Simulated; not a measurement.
# Ge4Ce2, r2SCAN: a self-consistent calculation at fixed positions

Program: an electronic-structure code (development build), plane waves with its own PAW datasets. The cell is strained, with displaced atoms. It was generated, and needn't be a real material.

## Input

Lengths are in Å, energies in eV and positions fractional. Keys for the starting density, mixing and convergence are left out.

```yaml
crystal:
  lattice:
    - [0.053553, 4.367384, -0.00445]
    - [4.101164, 0.053553, 0.052241]
    - [1.989369, 2.217964, -6.630439]
  atoms:
    - { symbol: Ge, position: [0.453525, 0.465987, 0.166034] }
    - { symbol: Ge, position: [0.152382, 0.675489, 0.657567] }
    - { symbol: Ge, position: [0.351582, 0.886066, 0.338798] }
    - { symbol: Ge, position: [0.549607, 0.416825, 0.846368] }
    - { symbol: Ce, position: [0.943577, 0.054251, 0.015809], spin: 1.0 }
    - { symbol: Ce, position: [0.682855, 0.274209, 0.512575], spin: 1.0 }
kpoints:
  mp_grid: { grid: [4, 5, 3], shift: [0.5, 0.0, 0.0] }
magnetization:
  spin_polarized: true
scf:
  occupations: { method: gaussian, width: 0.0684 }
hamiltonian:
  pseudopotentials: { kind: paw }
  xc: r2scan
basis:
  ecutwfc: 500
```

## Result

- Free energy: -30391.4466 eV per cell, -5065.2411 eV per atom (its zero depends on the PAW datasets)
- Energy extrapolated to zero smearing: -30391.4411 eV per cell
- Valence electrons: 80
- k-points at the start of the run: 30
- Spin: collinear
- Total spin moment of the cell: about 2.0 μB

Electrons near each atom are the smooth valence density's integral over a sphere (radii in Å: Ge 1.40, Ce 1.40). The spheres may overlap, only waves up to 11 Å⁻¹ are summed, and the values aren't ionic charges. The spin moments are the program's own, from other spheres that don't overlap.

| Atom | Electrons | Spin moment, μB |
|---|---|---|
| Ge 1 | 13.51 | 0.00 |
| Ge 2 | 13.45 | 0.00 |
| Ge 3 | 13.63 | 0.00 |
| Ge 4 | 13.54 | 0.02 |
| Ce 5 | 9.54 | 0.81 |
| Ce 6 | 9.53 | 0.80 |

Long-wave Fourier components of the smooth valence density, as the integral over the cell of the density times exp(-iG·r), in electrons:

| h k l | d, Å | Re | Im |
|---|---|---|---|
| 0 0 1 | 6.653 | -0.09 | -0.86 |
| 1 0 1 | 4.152 | -7.99 | 17.1 |
| 1 0 0 | 4.145 | -18.1 | -9.22 |
| 0 1 0 | 3.946 | -11.8 | 0.36 |
| 0 1 1 | 3.889 | -4.61 | -19.8 |
| 0 0 2 | 3.326 | -6.80 | -1.49 |
| 1 0 2 | 3.116 | 6.20 | 1.38 |
| 1 0 -1 | 3.107 | 1.42 | -3.35 |
| 0 1 -1 | 3.050 | -6.68 | 0.12 |
| 1 1 1 | 3.027 | -6.22 | 6.39 |
| 0 1 2 | 2.972 | 13.5 | 0.96 |
| 1 -1 0 | 2.951 | -3.22 | -9.45 |
| 1 1 0 | 2.773 | 30.1 | 6.51 |
| 1 1 2 | 2.737 | 16.1 | -4.29 |

This state isn't known to be the ground state. An open f shell has many self-consistent states, and a run often ends in a higher one.
